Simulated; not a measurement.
# Y2, a composed functional: a self-consistent calculation at fixed positions

Program: an electronic-structure code (development build), plane waves with its own PAW datasets. The cell is a known structure type with other elements put in, at an estimated volume. It was generated, and needn't be a real material.

## Input

Lengths are in Å, energies in eV and positions fractional. Keys for the starting density, mixing and convergence are left out.

```yaml
crystal:
  lattice:
    - [1.771599, 3.068498, 0.0]
    - [-1.771599, 3.068498, 0.0]
    - [0.0, 0.0, 5.573408]
  atoms:
    - { symbol: "Y", position: [0.33333, 0.33334, 0.25] }
    - { symbol: "Y", position: [0.66666, 0.66667, 0.75] }
kpoints:
  mp_grid: { grid: [6, 6, 3], shift: [0.0, 0.0, 0.5] }
magnetization:
  spin_polarized: false
scf:
  occupations: { method: fermi_dirac }
  lower_state_search: "off"
hamiltonian:
  pseudopotentials: { kind: paw }
  xc: { exchange: { b88: 0.5, rpbe: 0.5 }, correlation: pbesol }
basis:
  ecutwfc: 420
```

## Result

- Free energy: -7732.4122 eV per cell, -3866.2061 eV per atom (its zero depends on the PAW datasets)
- Energy extrapolated to zero smearing: -7732.3542 eV per cell
- Valence electrons: 22
- k-points at the start of the run: 14
- Spin: not polarised

Electrons near each atom are the smooth valence density's integral over a sphere (radii in Å: Y 1.40). The spheres may overlap, only waves up to 11 Å⁻¹ are summed, and the values aren't ionic charges.

| Atom | Electrons |
|---|---|
| Y 1 | 8.93 |
| Y 2 | 8.93 |

Long-wave Fourier components of the smooth valence density, as its integral over the cell times exp(-iG·r), in electrons:

| h k l | d, Å | Re | Im |
|---|---|---|---|
| 1 0 0 | 3.068 | -5.33 | 0.00 |
| 0 1 0 | 3.068 | -5.33 | 0.00 |
| 1 1 0 | 3.068 | -5.33 | 0.00 |
| 0 0 2 | 2.787 | -9.49 | 0.00 |
| 1 0 1 | 2.688 | -7.90 | 0.00 |
| 1 0 -1 | 2.688 | 7.90 | 0.00 |
| 0 1 1 | 2.688 | -7.90 | 0.00 |
| 0 1 -1 | 2.688 | 7.90 | 0.00 |
| 1 1 1 | 2.688 | 7.90 | 0.00 |
| 1 1 -1 | 2.688 | -7.90 | 0.00 |
| 1 0 2 | 2.063 | 3.13 | 0.00 |
| 1 0 -2 | 2.063 | 3.13 | 0.00 |
| 0 1 2 | 2.063 | 3.13 | 0.00 |
| 0 1 -2 | 2.063 | 3.13 | 0.00 |

This state isn't known to be the ground state.
